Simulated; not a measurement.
# Fe2Cr4S8, r2SCAN: a self-consistent calculation at fixed positions

Program: an electronic-structure code (development build), plane waves with its own PAW datasets. The cell is disordered. It was generated, and needn't be a real material.

## Input

Lengths are in Å, energies in eV and positions fractional. Keys for the starting density, mixing and convergence are left out.

```yaml
crystal:
  lattice:
    - [6.603165, 0.998555, 1.35382]
    - [0.579452, 6.112159, 0.5563]
    - [-0.614295, 0.070151, 6.293141]
  atoms:
    - { symbol: Fe, position: [0.511932, 0.587019, 0.471386] }
    - { symbol: Fe, position: [0.198256, 0.245809, 0.462643] }
    - { symbol: Cr, position: [0.926723, 0.967317, 0.725013] }
    - { symbol: Cr, position: [0.841765, 0.677623, 0.101751] }
    - { symbol: Cr, position: [0.203015, 0.526116, 0.801919] }
    - { symbol: Cr, position: [0.134037, 0.841825, 0.311912] }
    - { symbol: S, position: [0.83556, 0.280597, 0.326747] }
    - { symbol: S, position: [0.452541, 0.627999, 0.060379] }
    - { symbol: S, position: [0.075231, 0.177695, 0.004569] }
    - { symbol: S, position: [0.703923, 0.27984, 0.977983] }
    - { symbol: S, position: [0.535551, 0.187052, 0.676905] }
    - { symbol: S, position: [0.493155, 0.010478, 0.08539] }
    - { symbol: S, position: [0.884391, 0.609733, 0.533969] }
    - { symbol: S, position: [0.325044, 0.915021, 0.775916] }
kpoints:
  mp_grid: { grid: [3, 3, 3], shift: [0.5, 0.0, 0.5] }
magnetization:
  spin_polarized: false
scf:
  occupations: { method: cold, width: 0.0519 }
  lower_state_search: "off"
hamiltonian:
  pseudopotentials: { kind: paw }
  xc: r2scan
basis:
  ecutwfc: 500
```

## Result

- Free energy: -29729.7764 eV per cell, -2123.5555 eV per atom (its zero depends on the PAW datasets)
- Energy extrapolated to zero smearing: -29729.7741 eV per cell
- Valence electrons: 136
- k-points at the start of the run: 14
- Spin: not polarised

Electrons near each atom are the smooth valence density's integral over a sphere (radii in Å: Fe 1.40, Cr 1.40, S 1.32). The spheres may overlap, only waves up to 11 Å⁻¹ are summed, and the values aren't ionic charges.

| Atom | Electrons |
|---|---|
| Fe 1 | 15.13 |
| Fe 2 | 15.07 |
| Cr 3 | 12.89 |
| Cr 4 | 12.80 |
| Cr 5 | 12.85 |
| Cr 6 | 12.82 |
| S 7 | 5.22 |
| S 8 | 5.30 |
| S 9 | 5.26 |
| S 10 | 5.27 |
| S 11 | 5.22 |
| S 12 | 5.17 |
| S 13 | 5.18 |
| S 14 | 5.24 |

Long-wave Fourier components of the smooth valence density, as its integral over the cell times exp(-iG·r), in electrons:

| h k l | d, Å | Re | Im |
|---|---|---|---|
| 1 0 0 | 6.566 | 12.7 | -13.1 |
| 0 0 1 | 6.274 | -11.2 | 1.34 |
| 0 1 0 | 5.948 | -6.69 | 9.62 |
| 1 1 0 | 5.077 | 8.13 | 0.32 |
| 1 0 1 | 4.742 | 8.21 | 14.3 |
| 0 1 1 | 4.470 | 12.1 | 10.5 |
| 1 0 -1 | 4.355 | -0.85 | 12.8 |
| 1 1 1 | 4.208 | -26.9 | 11.0 |
| 0 1 -1 | 4.178 | -3.10 | 4.22 |
| 1 -1 0 | 3.950 | 20.8 | -1.63 |
| 1 1 -1 | 3.728 | 11.7 | 6.71 |
| 1 -1 1 | 3.352 | -35.6 | -4.61 |
| 1 -1 -1 | 3.333 | -2.42 | -2.77 |
| 2 0 0 | 3.283 | -0.35 | -3.04 |

This state isn't known to be the ground state.
